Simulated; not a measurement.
# Rh, PBE: a self-consistent calculation at fixed positions

Program: an electronic-structure code (development build), plane waves with its own PAW datasets. The system is an isolated atom, molecule or cluster in a periodic box.

## Input

Lengths are in Å, energies in eV and positions fractional. Keys for the starting density, mixing and convergence are left out.

```yaml
crystal:
  lattice:
    - [7.807629, 0.0, 0.0]
    - [0.0, 9.528464, 0.0]
    - [0.0, 0.0, 6.861482]
  atoms:
    - { symbol: Rh, position: [0.35881, 0.350292, 0.643842] }
kpoints:
  mp_grid: { grid: [1, 1, 1], shift: [0.0, 0.0, 0.0] }
magnetization:
  spin_polarized: false
scf:
  occupations: { method: fermi_dirac }
  lower_state_search: "off"
hamiltonian:
  pseudopotentials: { kind: paw }
  xc: pbe
basis:
  ecutwfc: 420
```

## Result

- Free energy: -6396.9222 eV per cell, -6396.9222 eV per atom (its zero depends on the PAW datasets)
- Energy extrapolated to zero smearing: -6396.7037 eV per cell
- Valence electrons: 17
- k-points at the start of the run: 1
- Spin: not polarised

Electrons near each atom are the smooth valence density's integral over a sphere (radii in Å: Rh 1.40). The spheres may overlap, only waves up to 11 Å⁻¹ are summed, and the values aren't ionic charges.

| Atom | Electrons |
|---|---|
| Rh 1 | 15.76 |

Long-wave Fourier components of the smooth valence density, as its integral over the cell times exp(-iG·r), in electrons:

| h k l | d, Å | Re | Im |
|---|---|---|---|
| 0 1 0 | 9.528 | -9.52 | -13.0 |
| 1 0 0 | 7.808 | -9.95 | -12.2 |
| 0 0 1 | 6.862 | -9.53 | 12.1 |
| 1 1 0 | 6.039 | -3.82 | 14.5 |
| 1 -1 0 | 6.039 | 15.0 | -0.80 |
| 0 1 1 | 5.568 | 14.7 | 0.54 |
| 0 1 -1 | 5.568 | -3.97 | 14.1 |
| 1 0 1 | 5.154 | 14.4 | -0.24 |
| 1 0 -1 | 5.154 | -3.14 | 14.0 |
| 0 2 0 | 4.764 | -4.28 | 13.3 |
| 1 1 1 | 4.533 | -8.28 | -11.0 |
| 1 1 -1 | 4.533 | 12.6 | -5.47 |
| 1 -1 1 | 4.533 | -7.90 | 11.2 |
| 1 -1 -1 | 4.533 | -9.06 | -10.3 |

This state isn't known to be the ground state.
